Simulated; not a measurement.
# Se4Tl2Ir2, r2SCAN: a self-consistent calculation at fixed positions

Program: an electronic-structure code (development build), plane waves with its own PAW datasets. The cell is a known structure type with other elements put in, at an estimated volume. It was generated, and needn't be a real material.

## Input

Lengths are in Å, energies in eV and positions fractional. Keys for the starting density, mixing and convergence are left out.

```yaml
crystal:
  lattice:
    - [0.0, 5.57846599, 0.0]
    - [6.08296609, -2.78923249, 0.0]
    - [3.41032177, 0.0, -6.36957096]
  atoms:
    - { symbol: Se, position: [0.5357, 0.0714, 0.7101] }
    - { symbol: Se, position: [0.4643, 0.9286, 0.2899] }
    - { symbol: Tl, position: [0.1752, 0.3504, 0.3686] }
    - { symbol: Tl, position: [0.8248, 0.6496, 0.6314] }
    - { symbol: Ir, position: [0.2493, 0.0, 0.0] }
    - { symbol: Ir, position: [0.7507, 0.0, 0.0] }
    - { symbol: Se, position: [0.1783, 0.3566, 0.9093] }
    - { symbol: Se, position: [0.8217, 0.6434, 0.0907] }
kpoints:
  mp_grid: { grid: [4, 4, 3], shift: [0.0, 0.5, 0.0] }
magnetization:
  spin_polarized: false
scf:
  occupations: { method: fermi_dirac, width: 0.0707 }
  lower_state_search: "off"
hamiltonian:
  pseudopotentials: { kind: paw }
  xc: r2scan
basis:
  ecutwfc: 500
```

## Result

- Free energy: -68728.6231 eV per cell, -8591.0779 eV per atom (its zero depends on the PAW datasets)
- Energy extrapolated to zero smearing: -68728.6097 eV per cell
- Valence electrons: 124
- k-points at the start of the run: 16
- Spin: not polarised

Electrons near each atom are the smooth valence density's integral over a sphere (radii in Å: Se 1.40, Tl 1.40, Ir 1.40). The spheres may overlap, only waves up to 11 Å⁻¹ are summed, and the values aren't ionic charges.

| Atom | Electrons |
|---|---|
| Se 1 | 15.17 |
| Se 2 | 15.17 |
| Tl 3 | 11.12 |
| Tl 4 | 11.12 |
| Ir 5 | 16.18 |
| Ir 6 | 16.18 |
| Se 7 | 15.16 |
| Se 8 | 15.16 |

Long-wave Fourier components of the smooth valence density, as its integral over the cell times exp(-iG·r), in electrons:

| h k l | d, Å | Re | Im |
|---|---|---|---|
| 0 0 1 | 6.370 | 32.1 | 0.00 |
| 0 1 1 | 5.609 | 27.4 | 0.00 |
| 0 1 0 | 5.363 | 23.9 | 0.00 |
| 1 0 0 | 4.949 | -5.59 | 0.00 |
| 1 -1 0 | 4.949 | -5.59 | 0.00 |
| 1 0 1 | 4.400 | 5.22 | 0.00 |
| 1 -1 -1 | 4.400 | 5.22 | 0.00 |
| 0 1 2 | 3.579 | 23.5 | 0.00 |
| 1 0 -1 | 3.551 | 13.8 | 0.00 |
| 1 -1 1 | 3.551 | 13.8 | 0.00 |
| 0 1 -1 | 3.389 | 0.44 | 0.00 |
| 1 -2 -1 | 3.269 | -19.0 | 0.00 |
| 1 1 1 | 3.269 | -19.0 | 0.00 |
| 0 0 2 | 3.185 | 9.30 | 0.00 |

This state isn't known to be the ground state.
